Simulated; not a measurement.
# Ti2S6, r2SCAN: a self-consistent calculation at fixed positions

Program: an electronic-structure code (development build), plane waves with its own PAW datasets. The cell matches entry 1520546 of the Crystallography Open Database, at 1.034 times its volume per atom.

## Input

Lengths are in Å, energies in eV and positions fractional. Keys for the starting density, mixing and convergence are left out.

```yaml
crystal:
  lattice:
    - [5.002849, 0.0, 0.0]
    - [0.0, 3.416429, 0.0]
    - [-1.172488, 0.0, 8.767534]
  atoms:
    - { symbol: Ti, position: [0.2872, 0.25, 0.151] }
    - { symbol: Ti, position: [0.7128, 0.75, 0.849] }
    - { symbol: S, position: [0.4614, 0.25, 0.6764] }
    - { symbol: S, position: [0.5386, 0.75, 0.3236] }
    - { symbol: S, position: [0.7601, 0.25, 0.0514] }
    - { symbol: S, position: [0.2399, 0.75, 0.9486] }
    - { symbol: S, position: [0.8883, 0.25, 0.673] }
    - { symbol: S, position: [0.1117, 0.75, 0.327] }
kpoints:
  mp_grid: { grid: [4, 5, 2], shift: [0.5, 0.5, 0.0] }
magnetization:
  spin_polarized: false
scf:
  occupations: { method: fermi_dirac }
  lower_state_search: "off"
hamiltonian:
  pseudopotentials: { kind: paw }
  xc: r2scan
basis:
  ecutwfc: 500
```

## Result

- Free energy: -10452.5153 eV per cell, -1306.5644 eV per atom (its zero depends on the PAW datasets)
- Energy extrapolated to zero smearing: -10452.5144 eV per cell
- Valence electrons: 60
- k-points at the start of the run: 12
- Spin: not polarised

Electrons near each atom are the smooth valence density's integral over a sphere (radii in Å: Ti 1.40, S 1.32). The spheres may overlap, only waves up to 11 Å⁻¹ are summed, and the values aren't ionic charges.

| Atom | Electrons |
|---|---|
| Ti 1 | 10.94 |
| Ti 2 | 10.94 |
| S 3 | 5.37 |
| S 4 | 5.37 |
| S 5 | 5.42 |
| S 6 | 5.42 |
| S 7 | 5.34 |
| S 8 | 5.34 |

Long-wave Fourier components of the smooth valence density, as its integral over the cell times exp(-iG·r), in electrons:

| h k l | d, Å | Re | Im |
|---|---|---|---|
| 0 0 1 | 8.768 | 13.4 | 0.00 |
| 1 0 0 | 4.959 | -5.71 | 0.00 |
| 1 0 -1 | 4.584 | 13.7 | 0.00 |
| 0 0 2 | 4.384 | -8.62 | 0.00 |
| 1 0 1 | 4.090 | -15.6 | 0.00 |
| 1 0 -2 | 3.524 | 11.3 | 0.00 |
| 0 1 1 | 3.183 | -4.16 | 0.00 |
| 0 1 -1 | 3.183 | 4.16 | 0.00 |
| 1 0 2 | 3.087 | -6.18 | 0.00 |
| 0 0 3 | 2.922 | -1.23 | 0.00 |
| 1 1 0 | 2.813 | -6.61 | 0.00 |
| 1 -1 0 | 2.813 | 6.61 | 0.00 |
| 1 1 -1 | 2.739 | -5.73 | 0.00 |
| 1 -1 -1 | 2.739 | 5.73 | 0.00 |

This state isn't known to be the ground state.
